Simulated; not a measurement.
# Ni2W2S2, r2SCAN +U: a self-consistent calculation at fixed positions

Program: an electronic-structure code (development build), plane waves with its own PAW datasets. The cell is a known structure type with other elements put in, at an estimated volume. It was generated, and needn't be a real material.

## Input

Lengths are in Å, energies in eV and positions fractional. Keys for the starting density, mixing and convergence are left out.

```yaml
crystal:
  lattice:
    - [1.97033736, 3.21205303, 0.0]
    - [1.97033736, -3.21205303, 0.0]
    - [0.0, 0.0, -7.73475218]
  atoms:
    - { symbol: Ni, position: [0.4328, 0.5672, 0.7514] }
    - { symbol: Ni, position: [0.5672, 0.4328, 0.2514] }
    - { symbol: W, position: [0.995, 0.005, 0.5] }
    - { symbol: W, position: [0.005, 0.995, 0.0] }
    - { symbol: S, position: [0.7859, 0.2141, 0.7516] }
    - { symbol: S, position: [0.2141, 0.7859, 0.2516] }
kpoints:
  mp_grid: { grid: [5, 5, 3], shift: [0.0, 0.0, 0.0] }
magnetization:
  spin_polarized: false
scf:
  occupations: { method: fermi_dirac }
  lower_state_search: "off"
hamiltonian:
  pseudopotentials: { kind: paw }
  xc: r2scan
  hubbard:
    projectors: all-electron-ortho-atomic
    sites: [{ species: W, l: d, u_eff: 3.95 }]
basis:
  ecutwfc: 500
```

## Result

- Free energy: -34283.5016 eV per cell, -5713.9169 eV per atom (its zero depends on the PAW datasets)
- Energy extrapolated to zero smearing: -34283.4591 eV per cell
- Valence electrons: 76
- k-points at the start of the run: 18
- Spin: not polarised

Electrons near each atom are the smooth valence density's integral over a sphere (radii in Å: Ni 1.38, W 1.40, S 1.32). The spheres may overlap, only waves up to 11 Å⁻¹ are summed, and the values aren't ionic charges.

| Atom | Electrons |
|---|---|
| Ni 1 | 18.08 |
| Ni 2 | 18.08 |
| W 3 | 12.22 |
| W 4 | 12.22 |
| S 5 | 5.84 |
| S 6 | 5.84 |

Eigenvalues of the Hubbard occupation matrices (for one spin):

- W 3 5d: 0.08 0.32 0.45 0.77 0.90
- W 4 5d: 0.08 0.32 0.45 0.77 0.90

Long-wave Fourier components of the smooth valence density, as its integral over the cell times exp(-iG·r), in electrons:

| h k l | d, Å | Re | Im |
|---|---|---|---|
| 0 0 2 | 3.867 | -18.8 | 0.68 |
| 0 1 0 | 3.359 | -8.35 | 0.00 |
| 1 0 0 | 3.359 | -8.35 | 0.00 |
| 1 -1 0 | 3.212 | 29.5 | 0.00 |
| 0 1 1 | 3.081 | -5.97 | 0.53 |
| 0 1 -1 | 3.081 | 5.97 | 0.53 |
| 1 0 1 | 3.081 | 5.97 | -0.53 |
| 1 0 -1 | 3.081 | -5.97 | -0.53 |
| 1 -1 1 | 2.966 | -22.7 | -0.72 |
| 1 -1 -1 | 2.966 | 22.7 | -0.72 |
| 0 1 2 | 2.536 | 33.5 | -0.38 |
| 0 1 -2 | 2.536 | 33.5 | 0.38 |
| 1 0 2 | 2.536 | 33.5 | -0.38 |
| 1 0 -2 | 2.536 | 33.5 | 0.38 |

A later search on this cell and these settings reached a state 1.4 meV per atom lower, so the state above isn't the ground state.
